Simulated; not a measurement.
# Ni2Se2, PBEsol +U: a self-consistent calculation at fixed positions

Program: an electronic-structure code (development build), plane waves with its own PAW datasets. The cell is a known structure type with other elements put in, at an estimated volume. It was generated, and needn't be a real material.

## Input

Lengths are in Å, energies in eV and positions fractional. Keys for the starting density, mixing and convergence are left out.

```yaml
crystal:
  lattice:
    - [5.3126031, 2.65630155, 2.65630155]
    - [2.65630155, 5.3126031, 2.65630155]
    - [2.65630155, 2.65630155, 5.3126031]
  atoms:
    - { symbol: Ni, position: [0.0, 0.0, 0.0], spin: 2.0 }
    - { symbol: Ni, position: [0.5, 0.5, 0.5], spin: 2.0 }
    - { symbol: Se, position: [0.25, 0.25, 0.25] }
    - { symbol: Se, position: [0.75, 0.75, 0.75] }
kpoints:
  mp_grid: { grid: [6, 6, 6], shift: [0.0, 0.0, 0.0] }
magnetization:
  spin_polarized: true
scf:
  occupations: { method: gaussian, width: 0.0439 }
hamiltonian:
  pseudopotentials: { kind: paw }
  xc: pbesol
  hubbard:
    projectors: all-electron-ortho-atomic
    sites: [{ species: Ni, l: d, u_eff: 4.51 }]
basis:
  ecutwfc: 420
```

## Result

- Free energy: -22455.1393 eV per cell, -5613.7848 eV per atom (its zero depends on the PAW datasets)
- Energy extrapolated to zero smearing: -22455.1393 eV per cell
- Valence electrons: 68
- k-points at the start of the run: 112 (the crystal's symmetry wasn't imposed)
- Spin: collinear
- Total spin moment of the cell: about 0.0 μB

Electrons near each atom are the smooth valence density's integral over a sphere (radii in Å: Ni 1.38, Se 1.40). The spheres may overlap, only waves up to 11 Å⁻¹ are summed, and the values aren't ionic charges. The spin moments are the program's own, from other spheres that don't overlap.

| Atom | Electrons | Spin moment, μB |
|---|---|---|
| Ni 1 | 17.18 | -1.33 |
| Ni 2 | 17.18 | 1.33 |
| Se 3 | 15.04 | 0.00 |
| Se 4 | 15.04 | 0.00 |

Long-wave Fourier components of the smooth valence density, as the integral over the cell of the density times exp(-iG·r), in electrons:

| h k l | d, Å | Re | Im |
|---|---|---|---|
| 1 0 1 | 3.067 | 5.23 | 0.00 |
| 1 1 0 | 3.067 | 5.23 | 0.00 |
| 2 2 2 | 3.067 | 5.23 | 0.00 |
| 0 1 1 | 3.067 | 5.23 | 0.00 |
| 2 1 1 | 2.656 | 45.2 | 0.00 |
| 1 1 2 | 2.656 | 45.2 | 0.00 |
| 1 2 1 | 2.656 | 45.2 | 0.00 |
| 3 3 2 | 1.878 | 34.5 | 0.00 |
| 3 2 3 | 1.878 | 34.5 | 0.00 |
| 0 1 -1 | 1.878 | 34.5 | 0.00 |
| 1 0 -1 | 1.878 | 34.5 | 0.00 |
| 1 -1 0 | 1.878 | 34.5 | 0.00 |
| 2 3 3 | 1.878 | 34.5 | 0.00 |
| 4 3 3 | 1.602 | 4.83 | 0.00 |

This state isn't known to be the ground state.
